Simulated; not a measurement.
# Si2Os2Ho, PBE +U: a self-consistent calculation at fixed positions

Program: an electronic-structure code (development build), plane waves with its own PAW datasets. The cell is strained, with displaced atoms. It was generated, and needn't be a real material.

## Input

Lengths are in Å, energies in eV and positions fractional. Keys for the starting density, mixing and convergence are left out.

```yaml
crystal:
  lattice:
    - [0.000278, 4.044242, 0.000664]
    - [4.039857, 0.000278, 0.001149]
    - [2.018722, 2.021483, -4.739681]
  atoms:
    - { symbol: Si, position: [0.360036, 0.405969, 0.227983] }
    - { symbol: Si, position: [0.62828, 0.629823, 0.783087] }
    - { symbol: Os, position: [0.709671, 0.228318, 0.555409] }
    - { symbol: Os, position: [0.203695, 0.726334, 0.497796] }
    - { symbol: Ho, position: [0.067728, 0.003965, 0.998875] }
kpoints:
  mp_grid: { grid: [5, 5, 4], shift: [0.5, 0.0, 0.0] }
magnetization:
  spin_polarized: true
scf:
  occupations: { method: cold, width: 0.0117 }
hamiltonian:
  pseudopotentials: { kind: paw }
  xc: pbe
  hubbard:
    projectors: all-electron-ortho-atomic
    sites: [{ species: Ho, l: f, u_eff: 4.83 }]
basis:
  ecutwfc: 420
```

## Result

- Free energy: -35360.5600 eV per cell, -7072.1120 eV per atom (its zero depends on the PAW datasets)
- Energy extrapolated to zero smearing: -35360.5600 eV per cell
- Valence electrons: 61
- k-points at the start of the run: 51
- Spin: collinear
- Total spin moment of the cell: about 4.0 μB

Electrons near each atom are the smooth valence density's integral over a sphere (radii in Å: Si 1.40, Os 1.40, Ho 1.40). The spheres may overlap, only waves up to 11 Å⁻¹ are summed, and the values aren't ionic charges. The spin moments are the program's own, from other spheres that don't overlap.

| Atom | Electrons | Spin moment, μB |
|---|---|---|
| Si 1 | 4.29 | 0.00 |
| Si 2 | 4.72 | 0.00 |
| Os 3 | 15.28 | -0.01 |
| Os 4 | 15.30 | 0.00 |
| Ho 5 | 19.02 | 4.00 |

Eigenvalues of the Hubbard occupation matrices (spin up; spin down):

- Ho 5 4f: 1.00 1.00 1.00 1.00 1.00 1.00 1.00; 0.01 0.01 0.01 0.02 1.00 1.00 1.00

Long-wave Fourier components of the smooth valence density, as its integral over the cell times exp(-iG·r), in electrons:

| h k l | d, Å | Re | Im |
|---|---|---|---|
| 0 0 1 | 4.741 | -6.61 | 4.27 |
| 1 0 0 | 3.720 | 11.9 | -6.34 |
| 1 0 1 | 3.720 | 6.53 | -6.75 |
| 0 1 0 | 3.717 | 12.5 | -0.08 |
| 0 1 1 | 3.716 | 16.7 | 0.03 |
| 1 1 1 | 2.858 | -2.80 | -10.1 |
| 1 -1 0 | 2.858 | -3.36 | -7.03 |
| 1 0 -1 | 2.491 | 13.3 | -3.77 |
| 0 1 -1 | 2.490 | 9.67 | -1.21 |
| 1 0 2 | 2.490 | 16.5 | -4.99 |
| 0 1 2 | 2.489 | 6.90 | 0.76 |
| 1 1 0 | 2.449 | 23.2 | 0.82 |
| 1 -1 1 | 2.448 | 24.8 | -4.84 |
| 1 -1 -1 | 2.447 | 23.8 | -0.42 |

This state isn't known to be the ground state. An open f shell has many self-consistent states, and a run often ends in a higher one.
